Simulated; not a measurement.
# Mn2Cr4S8, PBE: a self-consistent calculation at fixed positions

Program: an electronic-structure code (development build), plane waves with its own PAW datasets. The cell is strained, with displaced atoms. It was generated, and needn't be a real material.

## Input

Lengths are in Å, energies in eV and positions fractional. Keys for the starting density, mixing and convergence are left out.

```yaml
crystal:
  lattice:
    - [-0.001832, 4.982509, 5.132554]
    - [4.966691, 0.025694, 5.105028]
    - [4.940711, 4.929002, 0.051675]
  atoms:
    - { symbol: Mn, position: [0.017342, 0.973934, 0.027181] }
    - { symbol: Mn, position: [0.252846, 0.241641, 0.227463] }
    - { symbol: Cr, position: [0.65946, 0.605119, 0.629439] }
    - { symbol: Cr, position: [0.129199, 0.604809, 0.608159] }
    - { symbol: Cr, position: [0.605667, 0.60548, 0.147078] }
    - { symbol: Cr, position: [0.618491, 0.126114, 0.613135] }
    - { symbol: S, position: [0.379443, 0.363111, 0.393706] }
    - { symbol: S, position: [0.400252, 0.860146, 0.854345] }
    - { symbol: S, position: [0.339597, 0.386117, 0.877077] }
    - { symbol: S, position: [0.872295, 0.405922, 0.826444] }
    - { symbol: S, position: [0.843451, 0.383858, 0.394596] }
    - { symbol: S, position: [0.853619, 0.839663, 0.878317] }
    - { symbol: S, position: [0.390305, 0.87128, 0.34145] }
    - { symbol: S, position: [0.86653, 0.878071, 0.423341] }
kpoints:
  mp_grid: { grid: [3, 3, 3], shift: [0.5, 0.0, 0.0] }
magnetization:
  spin_polarized: false
scf:
  occupations: { method: fermi_dirac, width: 0.0133 }
  lower_state_search: "off"
hamiltonian:
  pseudopotentials: { kind: paw }
  xc: pbe
basis:
  ecutwfc: 420
```

## Result

- Free energy: -28526.4200 eV per cell, -2037.6014 eV per atom (its zero depends on the PAW datasets)
- Energy extrapolated to zero smearing: -28526.4115 eV per cell
- Valence electrons: 134
- k-points at the start of the run: 14
- Spin: not polarised

Electrons near each atom are the smooth valence density's integral over a sphere (radii in Å: Mn 1.40, Cr 1.40, S 1.32). The spheres may overlap, only waves up to 11 Å⁻¹ are summed, and the values aren't ionic charges.

| Atom | Electrons |
|---|---|
| Mn 1 | 14.36 |
| Mn 2 | 14.97 |
| Cr 3 | 13.71 |
| Cr 4 | 13.60 |
| Cr 5 | 13.41 |
| Cr 6 | 13.57 |
| S 7 | 5.53 |
| S 8 | 5.44 |
| S 9 | 5.54 |
| S 10 | 5.59 |
| S 11 | 5.44 |
| S 12 | 5.29 |
| S 13 | 5.44 |
| S 14 | 5.61 |

Long-wave Fourier components of the smooth valence density, as the integral over the cell of the density times exp(-iG·r), in electrons:

| h k l | d, Å | Re | Im |
|---|---|---|---|
| 1 0 0 | 5.800 | -5.40 | 4.17 |
| 1 1 1 | 5.796 | -4.18 | -13.0 |
| 0 1 0 | 5.758 | -8.52 | 4.62 |
| 0 0 1 | 5.718 | -7.21 | 1.95 |
| 1 1 0 | 5.092 | -3.28 | 0.42 |
| 0 1 1 | 4.955 | 2.33 | -2.08 |
| 1 0 1 | 4.942 | -4.43 | -4.81 |
| 2 1 1 | 3.575 | 22.7 | 4.20 |
| 1 2 1 | 3.560 | 21.9 | 5.35 |
| 1 0 -1 | 3.542 | 22.9 | -8.01 |
| 0 1 -1 | 3.519 | 22.6 | 5.66 |
| 1 -1 0 | 3.509 | 21.7 | -6.03 |
| 1 1 2 | 3.489 | 21.0 | 11.1 |
| 2 2 1 | 3.071 | 27.6 | -26.3 |

This state isn't known to be the ground state. Spin polarisation was switched off, and a magnetic state may lie much lower.
